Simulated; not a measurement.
# SBiPtRb2, a composed functional: a self-consistent calculation at fixed positions

Program: an electronic-structure code (development build), plane waves with its own PAW datasets. The cell is a crystal's, with a point defect. It was generated, and needn't be a real material.

## Input

Lengths are in Å, energies in eV and positions fractional. Keys for the starting density, mixing and convergence are left out.

```yaml
crystal:
  lattice:
    - [-0.083996, 0.050822, 3.706603]
    - [5.145686, -3.866609, 1.68825]
    - [5.283955, 3.939688, -1.91601]
  atoms:
    - { symbol: S, position: [0.693456, 0.775097, 0.216029] }
    - { symbol: Bi, position: [0.250713, 0.230099, 0.816692] }
    - { symbol: Pt, position: [0.019786, 0.995032, 0.020207] }
    - { symbol: Rb, position: [0.516551, 0.662183, 0.683151] }
    - { symbol: Rb, position: [0.450014, 0.342992, 0.306697] }
kpoints:
  mp_grid: { grid: [5, 3, 3], shift: [0.0, 0.5, 0.5] }
magnetization:
  spin_polarized: false
scf:
  occupations: { method: fermi_dirac }
  lower_state_search: "off"
hamiltonian:
  pseudopotentials: { kind: paw }
  xc: { exchange: pbe, correlation: pbe }
basis:
  ecutwfc: 420
```

## Result

- Free energy: -32357.7755 eV per cell, -6471.5551 eV per atom (its zero depends on the PAW datasets)
- Energy extrapolated to zero smearing: -32357.7123 eV per cell
- Valence electrons: 57
- k-points at the start of the run: 23
- Spin: not polarised

Electrons near each atom are the smooth valence density's integral over a sphere (radii in Å: S 1.32, Bi 1.40, Pt 1.40, Rb 1.40). The spheres may overlap, only waves up to 11 Å⁻¹ are summed, and the values aren't ionic charges.

| Atom | Electrons |
|---|---|
| S 1 | 5.34 |
| Bi 2 | 13.19 |
| Pt 3 | 17.17 |
| Rb 4 | 7.50 |
| Rb 5 | 7.49 |

Long-wave Fourier components of the smooth valence density, as its integral over the cell times exp(-iG·r), in electrons:

| h k l | d, Å | Re | Im |
|---|---|---|---|
| 0 0 1 | 6.317 | 16.6 | 4.48 |
| 0 1 0 | 6.228 | 10.5 | -6.98 |
| 0 1 1 | 5.210 | 23.5 | -4.76 |
| 0 1 -1 | 3.927 | 11.7 | -2.36 |
| 1 0 -1 | 3.539 | 6.14 | -3.81 |
| 1 1 0 | 3.441 | 3.28 | -2.57 |
| 1 0 0 | 3.385 | 1.55 | -8.33 |
| 1 1 -1 | 3.315 | -1.91 | 4.20 |
| 0 1 2 | 3.194 | 26.0 | 1.58 |
| 0 2 1 | 3.160 | 18.9 | -6.20 |
| 0 0 2 | 3.159 | -3.56 | 1.86 |
| 0 2 0 | 3.114 | -3.12 | -0.43 |
| 1 -1 -1 | 2.885 | 15.1 | -4.86 |
| 1 0 -2 | 2.857 | 8.96 | 4.15 |

This state isn't known to be the ground state.
